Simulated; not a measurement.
# Au4Ba2P8Bi4F12, PBE: a self-consistent calculation at fixed positions

Program: an electronic-structure code (development build), plane waves with its own PAW datasets. The cell is a stack of two films. It was generated, and needn't be a real material.

## Input

Lengths are in Å, energies in eV and positions fractional. Keys for the starting density, mixing and convergence are left out.

```yaml
crystal:
  lattice:
    - [5.29153, -0.078962, 0.044855]
    - [1.126549, -9.519211, 0.026711]
    - [0.102533, -0.023766, 12.347008]
  atoms:
    - { symbol: Au, position: [0.436041, 0.291303, 0.032172] }
    - { symbol: Au, position: [0.99892, 0.579911, 0.42299] }
    - { symbol: Au, position: [0.653225, 0.105089, 0.280301] }
    - { symbol: Au, position: [0.416982, 0.71805, 0.455048] }
    - { symbol: Ba, position: [0.885568, 0.876226, 0.524985] }
    - { symbol: Ba, position: [0.51288, 0.428058, 0.379651] }
    - { symbol: P, position: [0.128093, 0.244082, 0.527678] }
    - { symbol: P, position: [0.013046, 0.319148, 0.148191] }
    - { symbol: P, position: [0.980411, 0.617088, 0.171561] }
    - { symbol: P, position: [0.620007, 0.631191, 0.100569] }
    - { symbol: P, position: [0.254084, 0.071735, 0.37951] }
    - { symbol: P, position: [0.050207, 0.092782, 0.176752] }
    - { symbol: P, position: [0.058968, 0.813177, 0.154367] }
    - { symbol: P, position: [0.420379, 0.793389, 0.241388] }
    - { symbol: Bi, position: [0.804105, 0.042076, 0.814763] }
    - { symbol: Bi, position: [0.29314, 0.544975, 0.729184] }
    - { symbol: Bi, position: [0.223613, 0.067201, 0.609796] }
    - { symbol: Bi, position: [0.74964, 0.544524, 0.93228] }
    - { symbol: F, position: [0.126333, 0.861106, 0.737746] }
    - { symbol: F, position: [0.619537, 0.754804, 0.802363] }
    - { symbol: F, position: [0.940844, 0.231604, 0.933835] }
    - { symbol: F, position: [0.440672, 0.360505, 0.631502] }
    - { symbol: F, position: [0.430148, 0.756848, 0.619943] }
    - { symbol: F, position: [0.928197, 0.845815, 0.941551] }
    - { symbol: F, position: [0.644042, 0.349379, 0.79419] }
    - { symbol: F, position: [0.129305, 0.234557, 0.728376] }
    - { symbol: F, position: [0.404776, 0.046235, 0.896061] }
    - { symbol: F, position: [0.898396, 0.540997, 0.655074] }
    - { symbol: F, position: [0.660062, 0.063296, 0.678917] }
    - { symbol: F, position: [0.171577, 0.543653, 0.864264] }
kpoints:
  mp_grid: { grid: [4, 2, 2], shift: [0.0, 0.0, 0.0] }
magnetization:
  spin_polarized: false
scf:
  occupations: { method: gaussian, width: 0.0957 }
  lower_state_search: "off"
hamiltonian:
  pseudopotentials: { kind: paw }
  xc: pbe
basis:
  ecutwfc: 420
```

## Result

- Free energy: -129813.9137 eV per cell, -4327.1305 eV per atom (its zero depends on the PAW datasets)
- Energy extrapolated to zero smearing: -129813.9027 eV per cell
- Valence electrons: 280
- k-points at the start of the run: 12
- Spin: not polarised

Electrons near each atom are the smooth valence density's integral over a sphere (radii in Å: Au 1.40, Ba 1.40, P 1.39, Bi 1.40, F 0.96). The spheres may overlap, only waves up to 11 Å⁻¹ are summed, and the values aren't ionic charges.

| Atom | Electrons |
|---|---|
| Au 1 | 17.54 |
| Au 2 | 17.84 |
| Au 3 | 17.83 |
| Au 4 | 17.89 |
| Ba 5 | 7.41 |
| Ba 6 | 7.38 |
| P 7 | 5.09 |
| P 8 | 4.26 |
| P 9 | 4.87 |
| P 10 | 4.82 |
| P 11 | 4.33 |
| P 12 | 4.40 |
| P 13 | 4.71 |
| P 14 | 4.34 |
| Bi 15 | 12.78 |
| Bi 16 | 13.05 |
| Bi 17 | 13.36 |
| Bi 18 | 12.63 |
| F 19 | 6.64 |
| F 20 | 6.57 |
| F 21 | 6.58 |
| F 22 | 6.66 |
| F 23 | 6.66 |
| F 24 | 6.59 |
| F 25 | 6.60 |
| F 26 | 6.64 |
| F 27 | 6.60 |
| F 28 | 6.62 |
| F 29 | 6.84 |
| F 30 | 6.89 |

Long-wave Fourier components of the smooth valence density, as its integral over the cell times exp(-iG·r), in electrons:

| h k l | d, Å | Re | Im |
|---|---|---|---|
| 0 0 1 | 12.346 | -14.6 | 39.6 |
| 0 1 0 | 9.501 | -7.69 | -0.56 |
| 0 1 1 | 7.542 | -2.26 | -28.6 |
| 0 1 -1 | 7.517 | -1.93 | -28.5 |
| 0 0 2 | 6.173 | -5.06 | 17.9 |
| 1 0 0 | 5.245 | -10.5 | -3.66 |
| 0 1 2 | 5.185 | -36.2 | 0.68 |
| 0 1 -2 | 5.168 | -9.48 | 22.8 |
| 1 1 0 | 4.873 | 2.52 | 19.1 |
| 1 0 1 | 4.856 | 9.87 | 31.0 |
| 1 0 -1 | 4.800 | -7.42 | 19.8 |
| 0 2 0 | 4.751 | 5.43 | -38.3 |
| 1 1 1 | 4.559 | 4.88 | 18.2 |
| 1 1 -1 | 4.507 | -7.45 | 6.44 |

This state isn't known to be the ground state.
